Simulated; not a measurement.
# Cu2Ga2Se3S, BLYP: a self-consistent calculation at fixed positions

Program: an electronic-structure code (development build), plane waves with its own PAW datasets. The cell is a crystal's, with a point defect. It was generated, and needn't be a real material.

## Input

Lengths are in Å, energies in eV and positions fractional. Keys for the starting density, mixing and convergence are left out.

```yaml
crystal:
  lattice:
    - [-0.002456, 5.355411, -0.007157]
    - [5.34863, -0.002456, 0.009554]
    - [2.66373, 2.683488, -5.252719]
  atoms:
    - { symbol: Cu, position: [0.966811, 0.034648, 0.993416] }
    - { symbol: Cu, position: [0.759179, 0.199791, 0.5167] }
    - { symbol: Ga, position: [0.498112, 0.492074, 0.007305] }
    - { symbol: Ga, position: [0.280196, 0.798565, 0.461163] }
    - { symbol: Se, position: [0.35732, 0.347906, 0.777899] }
    - { symbol: Se, position: [0.567676, 0.117989, 0.251382] }
    - { symbol: S, position: [0.863419, 0.808654, 0.813813] }
    - { symbol: Se, position: [0.071169, 0.53126, 0.340696] }
kpoints:
  mp_grid: { grid: [4, 4, 4], shift: [0.5, 0.5, 0.5] }
magnetization:
  spin_polarized: false
scf:
  occupations: { method: fermi_dirac }
  lower_state_search: "off"
hamiltonian:
  pseudopotentials: { kind: paw }
  xc: blyp
basis:
  ecutwfc: 420
```

## Result

- Free energy: -38199.1653 eV per cell, -4774.8957 eV per atom (its zero depends on the PAW datasets)
- Energy extrapolated to zero smearing: -38199.1653 eV per cell
- Valence electrons: 118
- k-points at the start of the run: 32
- Spin: not polarised

Electrons near each atom are the smooth valence density's integral over a sphere (radii in Å: Cu 1.40, Ga 1.40, Se 1.40, S 1.32). The spheres may overlap, only waves up to 11 Å⁻¹ are summed, and the values aren't ionic charges.

| Atom | Electrons |
|---|---|
| Cu 1 | 18.95 |
| Cu 2 | 19.07 |
| Ga 3 | 12.80 |
| Ga 4 | 12.98 |
| Se 5 | 15.38 |
| Se 6 | 16.07 |
| S 7 | 5.62 |
| Se 8 | 15.60 |

Long-wave Fourier components of the smooth valence density, as its integral over the cell times exp(-iG·r), in electrons:

| h k l | d, Å | Re | Im |
|---|---|---|---|
| 0 0 1 | 5.254 | -2.97 | -8.36 |
| 1 0 1 | 4.777 | 3.31 | -2.38 |
| 0 1 0 | 4.774 | 4.51 | -23.3 |
| 1 0 0 | 4.766 | -1.10 | 1.96 |
| 0 1 1 | 4.760 | 8.15 | -4.05 |
| 1 -1 0 | 3.786 | -8.28 | 8.14 |
| 1 1 1 | 3.783 | 7.62 | 8.26 |
| 1 -1 1 | 3.078 | 53.1 | 33.3 |
| 1 1 0 | 3.071 | 28.5 | 29.9 |
| 1 1 2 | 3.069 | 48.0 | -33.5 |
| 1 -1 -1 | 3.065 | 54.6 | -34.3 |
| 0 1 -1 | 2.935 | -1.55 | 3.74 |
| 1 0 2 | 2.935 | 27.9 | 21.8 |
| 1 0 -1 | 2.928 | -2.86 | 0.71 |

This state isn't known to be the ground state.
